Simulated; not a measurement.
# Mn2Cl4, HSE06: a self-consistent calculation at fixed positions

Program: an electronic-structure code (development build), plane waves with its own PAW datasets. The cell is a known structure type with other elements put in, then strained and with its atoms displaced. It was generated, and needn't be a real material.

## Input

Lengths are in Å, energies in eV and positions fractional. Keys for the starting density, mixing and convergence are left out.

```yaml
crystal:
  lattice:
    - [6.098246, -0.017613, -0.011368]
    - [-0.017613, 6.206923, 0.076054]
    - [-0.007722, 0.051662, 4.181843]
  atoms:
    - { symbol: Mn, position: [0.002193, 0.007586, 0.990716], spin: 4.5 }
    - { symbol: Mn, position: [0.496601, 0.505623, 0.507567], spin: -4.5 }
    - { symbol: Cl, position: [0.302432, 0.305449, 0.002728], spin: 0.0 }
    - { symbol: Cl, position: [0.191501, 0.806892, 0.49498], spin: 0.0 }
    - { symbol: Cl, position: [0.699059, 0.698949, 0.99171], spin: 0.0 }
    - { symbol: Cl, position: [0.802866, 0.192013, 0.491228], spin: 0.0 }
kpoints:
  mp_grid: { grid: [2, 2, 3], shift: [0, 0, 0] }
magnetization:
  spin_polarized: true
scf:
  occupations: { method: fermi_dirac }
hamiltonian:
  pseudopotentials: { kind: paw }
  xc: hse06
basis:
  ecutwfc: 420
```

## Result

The hybrid ran on the mesh above. Its free energy and density were then corrected to a 3×3×4 mesh, by adding the change that a PBE run showed between the two meshes.

- Free energy: -12125.4470 eV per cell, -2020.9078 eV per atom (its zero depends on the PAW datasets)
- Valence electrons: 58
- k-points at the start of the run: 8
- Spin: collinear
- Total spin moment of the cell: about 0.0 μB

Electrons near each atom are the smooth valence density's integral over a sphere (radii in Å: Mn 1.40, Cl 1.28). The spheres may overlap, only waves up to 11 Å⁻¹ are summed, and the values aren't ionic charges. The spin moments are the program's own, from other spheres that don't overlap.

| Atom | Electrons | Spin moment, μB |
|---|---|---|
| Mn 1 | 13.56 | 4.58 |
| Mn 2 | 13.52 | -4.61 |
| Cl 3 | 6.23 | -0.01 |
| Cl 4 | 6.23 | 0.01 |
| Cl 5 | 6.22 | -0.01 |
| Cl 6 | 6.23 | 0.02 |

Long-wave Fourier components of the smooth valence density, as the integral over the cell of the density times exp(-iG·r), in electrons:

| h k l | d, Å | Re | Im |
|---|---|---|---|
| 0 1 0 | 6.205 | 0.31 | -0.09 |
| 1 0 0 | 6.098 | 0.30 | -0.36 |
| 1 -1 0 | 4.362 | 26.4 | 1.08 |
| 1 1 0 | 4.337 | 26.0 | -0.55 |
| 0 0 1 | 4.181 | -0.01 | 1.01 |
| 0 1 1 | 3.507 | 15.9 | -0.96 |
| 1 0 -1 | 3.454 | 16.5 | 0.10 |
| 1 0 1 | 3.442 | 16.2 | -0.01 |
| 0 1 -1 | 3.429 | 16.5 | -0.83 |
| 0 2 0 | 3.103 | 9.58 | -1.62 |
| 2 0 0 | 3.049 | 9.55 | 0.02 |
| 1 -1 -1 | 3.049 | 12.7 | -1.56 |
| 1 1 1 | 3.032 | -12.7 | 0.15 |
| 1 -1 1 | 2.989 | 12.3 | 1.35 |

This state isn't known to be the ground state. The atoms' spin moments are those before the correction to the finer mesh.
